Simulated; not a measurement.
# CoF6Li2, PBE: a self-consistent calculation at fixed positions

Program: an electronic-structure code (development build), plane waves with its own PAW datasets. The cell is a known structure type with other elements put in, at an estimated volume. It was generated, and needn't be a real material.

## Input

Lengths are in Å, energies in eV and positions fractional. Keys for the starting density, mixing and convergence are left out.

```yaml
crystal:
  lattice:
    - [2.46113755, 4.26281111, 0.0]
    - [-2.46113755, 4.26281111, 0.0]
    - [0.0, 0.0, 4.6102095]
  atoms:
    - { symbol: Co, position: [0.0, 0.0, 0.0], spin: 3.0 }
    - { symbol: F, position: [0.6724, 0.3276, 0.255] }
    - { symbol: F, position: [0.0, 0.6724, 0.255] }
    - { symbol: F, position: [0.3276, 0.0, 0.255] }
    - { symbol: F, position: [0.0, 0.3276, 0.745] }
    - { symbol: F, position: [0.3276, 0.6724, 0.745] }
    - { symbol: F, position: [0.6724, 0.0, 0.745] }
    - { symbol: Li, position: [0.3333, 0.3334, 0.5] }
    - { symbol: Li, position: [0.6667, 0.6666, 0.5] }
kpoints:
  mp_grid: { grid: [4, 4, 4], shift: [0.0, 0.0, 0.0] }
magnetization:
  spin_polarized: true
scf:
  occupations: { method: fermi_dirac }
hamiltonian:
  pseudopotentials: { kind: paw }
  xc: pbe
basis:
  ecutwfc: 420
```

## Result

- Free energy: -10388.1817 eV per cell, -1154.2424 eV per atom (its zero depends on the PAW datasets)
- Energy extrapolated to zero smearing: -10388.1508 eV per cell
- Valence electrons: 65
- k-points at the start of the run: 24
- Spin: collinear
- Total spin moment of the cell: about 4.9 μB

Electrons near each atom are the smooth valence density's integral over a sphere (radii in Å: Co 1.39, F 0.96, Li 1.40). The spheres may overlap, only waves up to 11 Å⁻¹ are summed, and the values aren't ionic charges. The spin moments are the program's own, from other spheres that don't overlap.

| Atom | Electrons | Spin moment, μB |
|---|---|---|
| Co 1 | 16.40 | 3.16 |
| F 2 | 6.64 | 0.25 |
| F 3 | 6.64 | 0.25 |
| F 4 | 6.64 | 0.25 |
| F 5 | 6.64 | 0.25 |
| F 6 | 6.64 | 0.25 |
| F 7 | 6.64 | 0.25 |
| Li 8 | 3.55 | 0.00 |
| Li 9 | 3.55 | 0.00 |

Long-wave Fourier components of the smooth valence density, as its integral over the cell times exp(-iG·r), in electrons:

| h k l | d, Å | Re | Im |
|---|---|---|---|
| 0 0 1 | 4.610 | 8.59 | 0.00 |
| 0 1 0 | 4.263 | 12.5 | 0.00 |
| 1 0 0 | 4.263 | 12.5 | 0.00 |
| 1 1 0 | 4.263 | 12.5 | 0.00 |
| 0 1 1 | 3.130 | 14.2 | 0.00 |
| 0 1 -1 | 3.130 | 14.2 | 0.00 |
| 1 0 1 | 3.130 | 14.2 | 0.00 |
| 1 0 -1 | 3.130 | 14.2 | 0.00 |
| 1 1 1 | 3.130 | 14.2 | 0.00 |
| 1 1 -1 | 3.130 | 14.2 | 0.00 |
| 1 2 0 | 2.461 | -0.07 | 0.00 |
| 1 -1 0 | 2.461 | -0.07 | 0.00 |
| 2 1 0 | 2.461 | -0.07 | 0.00 |
| 0 0 2 | 2.305 | -13.5 | 0.00 |

This state isn't known to be the ground state.
